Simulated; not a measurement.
# Bi4Tl2, PBE: a self-consistent calculation at fixed positions

Program: an electronic-structure code (development build), plane waves with its own PAW datasets. The cell is a known structure type with other elements put in, then strained and with its atoms displaced. It was generated, and needn't be a real material.

## Input

Lengths are in Å, energies in eV and positions fractional. Keys for the starting density, mixing and convergence are left out.

```yaml
crystal:
  lattice:
    - [5.264168, 0.012889, 0.018031]
    - [-2.620922, 4.582602, -0.010101]
    - [0.022497, -0.001564, 6.897803]
  atoms:
    - { symbol: Bi, position: [0.01113, 0.011226, 0.017682] }
    - { symbol: Bi, position: [0.987357, 0.004135, 0.498328] }
    - { symbol: Tl, position: [0.314721, 0.669407, 0.245027] }
    - { symbol: Tl, position: [0.648585, 0.319986, 0.747289] }
    - { symbol: Bi, position: [0.336132, 0.679071, 0.753229] }
    - { symbol: Bi, position: [0.659538, 0.298225, 0.25271] }
kpoints:
  mp_grid: { grid: [4, 4, 3], shift: [0.0, 0.0, 0.5] }
magnetization:
  spin_polarized: false
scf:
  occupations: { method: fermi_dirac }
  lower_state_search: "off"
hamiltonian:
  pseudopotentials: { kind: paw }
  xc: pbe
basis:
  ecutwfc: 420
```

## Result

- Free energy: -72472.7526 eV per cell, -12078.7921 eV per atom (its zero depends on the PAW datasets)
- Energy extrapolated to zero smearing: -72472.6655 eV per cell
- Valence electrons: 86
- k-points at the start of the run: 26
- Spin: not polarised

Electrons near each atom are the smooth valence density's integral over a sphere (radii in Å: Bi 1.40, Tl 1.40). The spheres may overlap, only waves up to 11 Å⁻¹ are summed, and the values aren't ionic charges.

| Atom | Electrons |
|---|---|
| Bi 1 | 12.78 |
| Bi 2 | 12.77 |
| Tl 3 | 11.35 |
| Tl 4 | 11.33 |
| Bi 5 | 12.84 |
| Bi 6 | 12.86 |

Long-wave Fourier components of the smooth valence density, as its integral over the cell times exp(-iG·r), in electrons:

| h k l | d, Å | Re | Im |
|---|---|---|---|
| 0 0 1 | 6.898 | 0.12 | -1.57 |
| 0 1 0 | 4.589 | 5.19 | -1.94 |
| 1 0 0 | 4.576 | 0.82 | -1.16 |
| 1 -1 0 | 4.557 | -1.65 | 1.08 |
| 1 0 1 | 3.823 | 1.76 | -4.81 |
| 0 1 -1 | 3.822 | 2.86 | 2.26 |
| 0 1 1 | 3.820 | -3.23 | -1.72 |
| 1 -1 1 | 3.813 | -1.45 | 0.50 |
| 1 0 -1 | 3.803 | -1.93 | 0.53 |
| 1 -1 -1 | 3.792 | 1.25 | -1.28 |
| 0 0 2 | 3.449 | -16.0 | -1.89 |
| 1 0 2 | 2.762 | 27.5 | -0.54 |
| 1 -1 2 | 2.758 | 29.4 | -0.56 |
| 0 1 -2 | 2.758 | 24.9 | 1.22 |

This state isn't known to be the ground state.
